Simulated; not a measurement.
# CdGe2Te4, PBEsol: a self-consistent calculation at fixed positions

Program: an electronic-structure code (development build), plane waves with its own PAW datasets. The cell is disordered. It was generated, and needn't be a real material.

## Input

Lengths are in Å, energies in eV and positions fractional. Keys for the starting density, mixing and convergence are left out.

```yaml
crystal:
  lattice:
    - [6.376199, 0.100261, -0.386682]
    - [0.023836, 6.163337, 0.38432]
    - [-0.272031, -0.271874, 6.036698]
  atoms:
    - { symbol: Cd, position: [0.948422, 0.832991, 0.884704] }
    - { symbol: Ge, position: [0.455631, 0.818587, 0.964843] }
    - { symbol: Ge, position: [0.786811, 0.693555, 0.369841] }
    - { symbol: Te, position: [0.271107, 0.97945, 0.473344] }
    - { symbol: Te, position: [0.759986, 0.342337, 0.758602] }
    - { symbol: Te, position: [0.681268, 0.190409, 0.254128] }
    - { symbol: Te, position: [0.271928, 0.341612, 0.898149] }
kpoints:
  mp_grid: { grid: [3, 3, 3], shift: [0.0, 0.0, 0.0] }
magnetization:
  spin_polarized: false
scf:
  occupations: { method: gaussian, width: 0.0796 }
  lower_state_search: "off"
hamiltonian:
  pseudopotentials: { kind: paw }
  xc: pbesol
basis:
  ecutwfc: 420
```

## Result

- Free energy: -44293.9315 eV per cell, -6327.7045 eV per atom (its zero depends on the PAW datasets)
- Energy extrapolated to zero smearing: -44293.9236 eV per cell
- Valence electrons: 112
- k-points at the start of the run: 14
- Spin: not polarised

Electrons near each atom are the smooth valence density's integral over a sphere (radii in Å: Cd 1.40, Ge 1.40, Te 1.40). The spheres may overlap, only waves up to 11 Å⁻¹ are summed, and the values aren't ionic charges.

| Atom | Electrons |
|---|---|
| Cd 1 | 18.55 |
| Ge 2 | 12.38 |
| Ge 3 | 12.36 |
| Te 4 | 13.88 |
| Te 5 | 13.92 |
| Te 6 | 13.91 |
| Te 7 | 13.90 |

Long-wave Fourier components of the smooth valence density, as its integral over the cell times exp(-iG·r), in electrons:

| h k l | d, Å | Re | Im |
|---|---|---|---|
| 1 0 0 | 6.352 | -0.79 | 13.3 |
| 0 1 0 | 6.173 | 13.5 | 4.46 |
| 0 0 1 | 6.014 | 14.8 | 11.3 |
| 1 0 -1 | 4.619 | -10.0 | -15.4 |
| 1 1 0 | 4.467 | -0.95 | 0.64 |
| 1 -1 0 | 4.388 | -0.46 | -21.6 |
| 0 1 1 | 4.349 | -2.85 | -4.18 |
| 0 1 -1 | 4.268 | -5.33 | 11.0 |
| 1 0 1 | 4.152 | 8.69 | 6.68 |
| 1 -1 -1 | 3.701 | 5.33 | 10.9 |
| 1 1 -1 | 3.696 | 1.61 | 12.2 |
| 1 1 1 | 3.485 | 1.30 | 22.5 |
| 1 -1 1 | 3.407 | 6.58 | 24.1 |
| 2 0 0 | 3.176 | -24.3 | 17.1 |

This state isn't known to be the ground state.
